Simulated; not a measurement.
# Cs3S2O8H, PBE: a self-consistent calculation at fixed positions

Program: an electronic-structure code (development build), plane waves with its own PAW datasets. The cell is a slab in vacuum. It was generated, and needn't be a real material.

## Input

Lengths are in Å, energies in eV and positions fractional. Keys for the starting density, mixing and convergence are left out.

```yaml
crystal:
  lattice:
    - [6.432121, 0.0, 0.0]
    - [-0.020105, -8.476063, 0.0]
    - [0.0, 0.0, 17.433138]
  atoms:
    - { symbol: Cs, position: [0.853994, 0.09071, 0.10024] }
    - { symbol: Cs, position: [0.860732, 0.56165, 0.207306] }
    - { symbol: Cs, position: [0.348427, 0.830593, 0.260363] }
    - { symbol: S, position: [0.350792, 0.800739, 0.045363] }
    - { symbol: S, position: [0.376868, 0.342457, 0.13644] }
    - { symbol: O, position: [0.567411, 0.393926, 0.081323] }
    - { symbol: O, position: [0.554347, 0.778402, 0.098667] }
    - { symbol: O, position: [0.130475, 0.76452, 0.090263] }
    - { symbol: O, position: [0.139612, 0.379042, 0.07704] }
    - { symbol: O, position: [0.320476, 0.983362, 0.024282] }
    - { symbol: O, position: [0.354359, 0.139339, 0.142431] }
    - { symbol: O, position: [0.843945, 0.940671, 0.261011] }
    - { symbol: O, position: [0.332344, 0.439692, 0.209202] }
    - { symbol: H, position: [0.326358, 0.075211, 0.09611] }
kpoints:
  mp_grid: { grid: [3, 2, 1], shift: [0.5, 0.5, 0.0] }
magnetization:
  spin_polarized: false
scf:
  occupations: { method: fermi_dirac }
  lower_state_search: "off"
hamiltonian:
  pseudopotentials: { kind: paw }
  xc: pbe
basis:
  ecutwfc: 420
```

## Result

- Free energy: -23365.3840 eV per cell, -1668.9560 eV per atom (its zero depends on the PAW datasets)
- Energy extrapolated to zero smearing: -23365.1552 eV per cell
- Valence electrons: 88
- k-points at the start of the run: 3
- Spin: not polarised

Electrons near each atom are the smooth valence density's integral over a sphere (radii in Å: Cs 1.40, S 1.32, O 0.95, H 0.66). The spheres may overlap, only waves up to 11 Å⁻¹ are summed, and the values aren't ionic charges.

| Atom | Electrons |
|---|---|
| Cs 1 | 6.69 |
| Cs 2 | 6.68 |
| Cs 3 | 6.67 |
| S 4 | 7.00 |
| S 5 | 7.20 |
| O 6 | 5.63 |
| O 7 | 5.67 |
| O 8 | 5.63 |
| O 9 | 5.43 |
| O 10 | 5.74 |
| O 11 | 5.84 |
| O 12 | 5.28 |
| O 13 | 5.75 |
| H 14 | 1.02 |

Long-wave Fourier components of the smooth valence density, as its integral over the cell times exp(-iG·r), in electrons:

| h k l | d, Å | Re | Im |
|---|---|---|---|
| 0 0 1 | 17.433 | 50.2 | -58.1 |
| 0 0 2 | 8.717 | -3.57 | -49.3 |
| 0 1 0 | 8.476 | 5.06 | 5.67 |
| 0 1 1 | 7.623 | 7.20 | -1.55 |
| 0 1 -1 | 7.623 | -1.18 | -0.98 |
| 1 0 0 | 6.432 | -10.4 | -16.8 |
| 0 1 2 | 6.077 | -0.48 | -0.17 |
| 0 1 -2 | 6.077 | 10.8 | -6.69 |
| 1 0 1 | 6.035 | -15.7 | -8.54 |
| 1 0 -1 | 6.035 | -0.89 | -18.8 |
| 0 0 3 | 5.811 | -10.5 | -19.4 |
| 1 0 2 | 5.176 | -13.6 | 0.28 |
| 1 0 -2 | 5.176 | 6.55 | -14.3 |
| 1 -1 0 | 5.130 | 0.39 | -0.71 |

This state isn't known to be the ground state.
